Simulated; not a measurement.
# NiCaO2, HSE06: a self-consistent calculation at fixed positions

Program: an electronic-structure code (development build), plane waves with its own PAW datasets. The cell is a known structure type with other elements put in, then strained and with its atoms displaced. It was generated, and needn't be a real material.

## Input

Lengths are in Å, energies in eV and positions fractional. Keys for the starting density, mixing and convergence are left out.

```yaml
crystal:
  lattice:
    - [3.267222, 0.001876, -0.002395]
    - [-1.631987, 2.828973, -0.000371]
    - [-1.63685, 0.939507, 5.158651]
  atoms:
    - { symbol: Ni, position: [0.903488, 0.943379, 0.01698], spin: 2.0 }
    - { symbol: Ca, position: [0.535503, 0.501057, 0.504026], spin: 0.0 }
    - { symbol: O, position: [0.243484, 0.782854, 0.769059], spin: 0.0 }
    - { symbol: O, position: [0.787695, 0.256476, 0.291944], spin: 0.0 }
kpoints:
  mp_grid: { grid: [4, 4, 2], shift: [0, 0, 0] }
magnetization:
  spin_polarized: true
scf:
  occupations: { method: gaussian, width: 0.0921 }
hamiltonian:
  pseudopotentials: { kind: paw }
  xc: hse06
basis:
  ecutwfc: 420
```

## Result

The hybrid ran on the mesh above. Its free energy and density were then corrected to a 6×6×4 mesh, by adding the change that a PBE run showed between the two meshes.

- Free energy: -8792.5027 eV per cell, -2198.1257 eV per atom (its zero depends on the PAW datasets)
- Valence electrons: 40
- k-points at the start of the run: 20
- Spin: collinear
- Total spin moment of the cell: about 2.0 μB

Electrons near each atom are the smooth valence density's integral over a sphere (radii in Å: Ni 1.38, Ca 1.40, O 0.95). The spheres may overlap, only waves up to 11 Å⁻¹ are summed, and the values aren't ionic charges. The spin moments are the program's own, from other spheres that don't overlap.

| Atom | Electrons | Spin moment, μB |
|---|---|---|
| Ni 1 | 16.97 | 1.70 |
| Ca 2 | 8.99 | 0.00 |
| O 3 | 5.68 | 0.14 |
| O 4 | 5.73 | 0.12 |

Long-wave Fourier components of the smooth valence density, as its integral over the cell times exp(-iG·r), in electrons:

| h k l | d, Å | Re | Im |
|---|---|---|---|
| 0 0 1 | 5.158 | 7.20 | -1.34 |
| 0 1 0 | 2.784 | 7.50 | 4.44 |
| 1 0 0 | 2.784 | 6.62 | 8.46 |
| 1 -1 -1 | 2.783 | 5.61 | 5.24 |
| 1 0 -1 | 2.660 | 6.24 | 6.51 |
| 0 1 1 | 2.657 | 9.41 | 5.57 |
| 1 -1 0 | 2.656 | 9.09 | 1.84 |
| 0 0 2 | 2.579 | 9.65 | 0.14 |
| 0 1 -1 | 2.285 | 21.8 | 5.74 |
| 1 -1 -2 | 2.284 | 21.2 | 7.32 |
| 1 0 1 | 2.283 | 21.1 | 2.48 |
| 1 0 -2 | 2.091 | 3.68 | 8.63 |
| 0 1 2 | 2.087 | 7.30 | 1.59 |
| 1 -1 1 | 2.087 | 8.91 | 2.19 |

This state isn't known to be the ground state.
